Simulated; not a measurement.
# Tl2Na2, PBE: a self-consistent calculation at fixed positions

Program: an electronic-structure code (development build), plane waves with its own PAW datasets. The cell is a crystal's, with a point defect. It was generated, and needn't be a real material.

## Input

Lengths are in Å, energies in eV and positions fractional. Keys for the starting density, mixing and convergence are left out.

```yaml
crystal:
  lattice:
    - [0.043462, 3.665507, 3.733166]
    - [3.677355, 0.010484, 3.766143]
    - [3.639797, 3.660926, 0.048043]
  atoms:
    - { symbol: Tl, position: [0.148834, 0.104153, 0.118059] }
    - { symbol: Na, position: [0.866294, 0.881447, 0.854645] }
    - { symbol: Tl, position: [0.344606, 0.361854, 0.438863] }
    - { symbol: Na, position: [0.592202, 0.649838, 0.625208] }
kpoints:
  mp_grid: { grid: [4, 4, 4], shift: [0.0, 0.5, 0.5] }
magnetization:
  spin_polarized: false
scf:
  occupations: { method: fermi_dirac }
  lower_state_search: "off"
hamiltonian:
  pseudopotentials: { kind: paw }
  xc: pbe
basis:
  ecutwfc: 420
```

## Result

- Free energy: -25861.3613 eV per cell, -6465.3403 eV per atom (its zero depends on the PAW datasets)
- Energy extrapolated to zero smearing: -25861.3493 eV per cell
- Valence electrons: 44
- k-points at the start of the run: 32
- Spin: not polarised

Electrons near each atom are the smooth valence density's integral over a sphere (radii in Å: Tl 1.40, Na 1.40). The spheres may overlap, only waves up to 11 Å⁻¹ are summed, and the values aren't ionic charges.

| Atom | Electrons |
|---|---|
| Tl 1 | 11.35 |
| Na 2 | 8.32 |
| Tl 3 | 11.35 |
| Na 4 | 8.32 |

Long-wave Fourier components of the smooth valence density, as its integral over the cell times exp(-iG·r), in electrons:

| h k l | d, Å | Re | Im |
|---|---|---|---|
| 1 1 1 | 4.280 | -1.69 | -4.13 |
| 0 1 0 | 4.264 | 2.47 | -1.65 |
| 1 0 0 | 4.213 | -0.96 | -5.46 |
| 0 0 1 | 4.207 | -2.47 | 1.45 |
| 1 1 0 | 3.725 | -2.17 | -0.30 |
| 1 0 1 | 3.658 | 0.99 | -0.10 |
| 0 1 1 | 3.636 | 2.27 | -0.23 |
| 1 2 1 | 2.631 | -24.1 | -0.61 |
| 2 1 1 | 2.615 | -23.7 | -2.43 |
| 0 1 -1 | 2.605 | 23.1 | 1.18 |
| 1 1 2 | 2.581 | -22.8 | 0.54 |
| 1 -1 0 | 2.577 | 23.1 | 1.82 |
| 1 0 -1 | 2.574 | 22.5 | 2.91 |
| 2 2 1 | 2.254 | 0.53 | -1.32 |

This state isn't known to be the ground state.
